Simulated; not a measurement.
# WBr6BaCs2, r2SCAN: a self-consistent calculation at fixed positions

Program: an electronic-structure code (development build), plane waves with its own PAW datasets. The cell is a slab in vacuum. It was generated, and needn't be a real material.

## Input

Lengths are in Å, energies in eV and positions fractional. Keys for the starting density, mixing and convergence are left out.

```yaml
crystal:
  lattice:
    - [7.941188, 0.0, 0.0]
    - [4.044769, 6.929889, 0.0]
    - [0.0, 0.0, 16.541334]
  atoms:
    - { symbol: W, position: [0.633018, 0.604195, 0.149274] }
    - { symbol: Br, position: [0.279425, 0.810218, 0.049429] }
    - { symbol: Br, position: [0.463192, 0.454636, 0.24243] }
    - { symbol: Br, position: [0.969712, 0.465556, 0.245166] }
    - { symbol: Br, position: [0.801181, 0.798515, 0.047715] }
    - { symbol: Br, position: [0.78819, 0.272359, 0.043805] }
    - { symbol: Br, position: [0.471826, 0.968618, 0.247688] }
    - { symbol: Ba, position: [0.306525, 0.297797, 0.345462] }
    - { symbol: Cs, position: [0.295107, 0.287843, 0.052496] }
    - { symbol: Cs, position: [0.952823, 0.959678, 0.240674] }
kpoints:
  mp_grid: { grid: [3, 3, 1], shift: [0.0, 0.0, 0.0] }
magnetization:
  spin_polarized: false
scf:
  occupations: { method: fermi_dirac }
  lower_state_search: "off"
hamiltonian:
  pseudopotentials: { kind: paw }
  xc: r2scan
basis:
  ecutwfc: 500
```

## Result

- Free energy: -44499.5568 eV per cell, -4449.9557 eV per atom (its zero depends on the PAW datasets)
- Energy extrapolated to zero smearing: -44499.3635 eV per cell
- Valence electrons: 84
- k-points at the start of the run: 5
- Spin: not polarised

Electrons near each atom are the smooth valence density's integral over a sphere (radii in Å: W 1.40, Br 1.40, Ba 1.40, Cs 1.40). The spheres may overlap, only waves up to 11 Å⁻¹ are summed, and the values aren't ionic charges.

| Atom | Electrons |
|---|---|
| W 1 | 11.86 |
| Br 2 | 6.01 |
| Br 3 | 6.18 |
| Br 4 | 6.14 |
| Br 5 | 6.02 |
| Br 6 | 6.02 |
| Br 7 | 6.14 |
| Ba 8 | 7.47 |
| Cs 9 | 6.66 |
| Cs 10 | 6.66 |

Long-wave Fourier components of the smooth valence density, as its integral over the cell times exp(-iG·r), in electrons:

| h k l | d, Å | Re | Im |
|---|---|---|---|
| 0 0 1 | 16.541 | 32.1 | -56.6 |
| 0 0 2 | 8.271 | -11.5 | -21.7 |
| 0 1 0 | 6.930 | -9.32 | -1.19 |
| 1 1 0 | 6.922 | -5.24 | -3.94 |
| 1 0 0 | 6.858 | -9.71 | 1.68 |
| 0 1 1 | 6.392 | -3.30 | 15.1 |
| 0 1 -1 | 6.392 | -2.23 | -0.96 |
| 1 1 1 | 6.386 | 0.89 | -3.36 |
| 1 1 -1 | 6.386 | 7.43 | -12.3 |
| 1 0 1 | 6.335 | -1.34 | 16.2 |
| 1 0 -1 | 6.335 | -4.00 | 0.53 |
| 0 0 3 | 5.514 | 7.65 | -0.51 |
| 0 1 2 | 5.312 | 15.5 | 5.31 |
| 0 1 -2 | 5.312 | -7.79 | -5.78 |

This state isn't known to be the ground state.
